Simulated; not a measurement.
# Sm2Cu2Ga5Sn, PBE: a self-consistent calculation at fixed positions

Program: an electronic-structure code (development build), plane waves with its own PAW datasets. The cell is a crystal's, with a point defect. It was generated, and needn't be a real material.

## Input

Lengths are in Å, energies in eV and positions fractional. Keys for the starting density, mixing and convergence are left out.

```yaml
crystal:
  lattice:
    - [0.026529, 8.422435, 0.038557]
    - [4.343178, 0.013264, 0.012466]
    - [2.162343, 2.087686, -5.392261]
  atoms:
    - { symbol: Sm, position: [0.083166, 0.149972, 0.683625] }
    - { symbol: Sm, position: [0.568714, 0.160665, 0.721453] }
    - { symbol: Cu, position: [0.257655, 0.513571, 0.958593] }
    - { symbol: Cu, position: [0.748611, 0.52026, 0.968074] }
    - { symbol: Ga, position: [0.457706, 0.409342, 0.192744] }
    - { symbol: Ga, position: [0.952057, 0.423765, 0.210017] }
    - { symbol: Sn, position: [0.203246, 0.933367, 0.199067] }
    - { symbol: Ga, position: [0.681227, 0.905512, 0.212966] }
    - { symbol: Ga, position: [0.365933, 0.727471, 0.515501] }
    - { symbol: Ga, position: [0.859907, 0.746012, 0.496486] }
kpoints:
  mp_grid: { grid: [3, 5, 4], shift: [0.5, 0.0, 0.5] }
magnetization:
  spin_polarized: false
scf:
  occupations: { method: fermi_dirac }
  lower_state_search: "off"
hamiltonian:
  pseudopotentials: { kind: paw }
  xc: pbe
basis:
  ecutwfc: 420
```

## Result

- Free energy: -54673.8113 eV per cell, -5467.3811 eV per atom (its zero depends on the PAW datasets)
- Energy extrapolated to zero smearing: -54672.9605 eV per cell
- Valence electrons: 149
- k-points at the start of the run: 30
- Spin: not polarised

Electrons near each atom are the smooth valence density's integral over a sphere (radii in Å: Sm 1.40, Cu 1.40, Ga 1.40, Sn 1.40). The spheres may overlap, only waves up to 11 Å⁻¹ are summed, and the values aren't ionic charges.

| Atom | Electrons |
|---|---|
| Sm 1 | 13.64 |
| Sm 2 | 13.67 |
| Cu 3 | 18.85 |
| Cu 4 | 18.67 |
| Ga 5 | 12.11 |
| Ga 6 | 12.09 |
| Sn 7 | 12.48 |
| Ga 8 | 12.08 |
| Ga 9 | 12.23 |
| Ga 10 | 12.16 |

Long-wave Fourier components of the smooth valence density, as its integral over the cell times exp(-iG·r), in electrons:

| h k l | d, Å | Re | Im |
|---|---|---|---|
| 1 0 0 | 7.872 | -3.53 | -1.52 |
| 1 0 1 | 5.453 | -1.65 | -0.94 |
| 0 0 1 | 5.408 | 16.7 | -10.6 |
| 0 1 0 | 4.038 | -22.0 | 5.56 |
| 0 1 1 | 4.022 | -18.6 | -8.52 |
| 2 0 0 | 3.936 | -20.5 | 1.91 |
| 2 0 1 | 3.912 | -17.4 | -12.0 |
| 1 0 -1 | 3.863 | -6.70 | 1.22 |
| 1 1 1 | 3.803 | -2.51 | 5.17 |
| 1 -1 0 | 3.791 | 3.62 | -1.06 |
| 1 1 0 | 3.423 | -2.35 | -0.88 |
| 1 -1 -1 | 3.395 | -0.46 | -2.69 |
| 2 1 1 | 3.033 | 29.3 | 9.11 |
| 2 -1 0 | 3.014 | 29.2 | -1.05 |

This state isn't known to be the ground state.
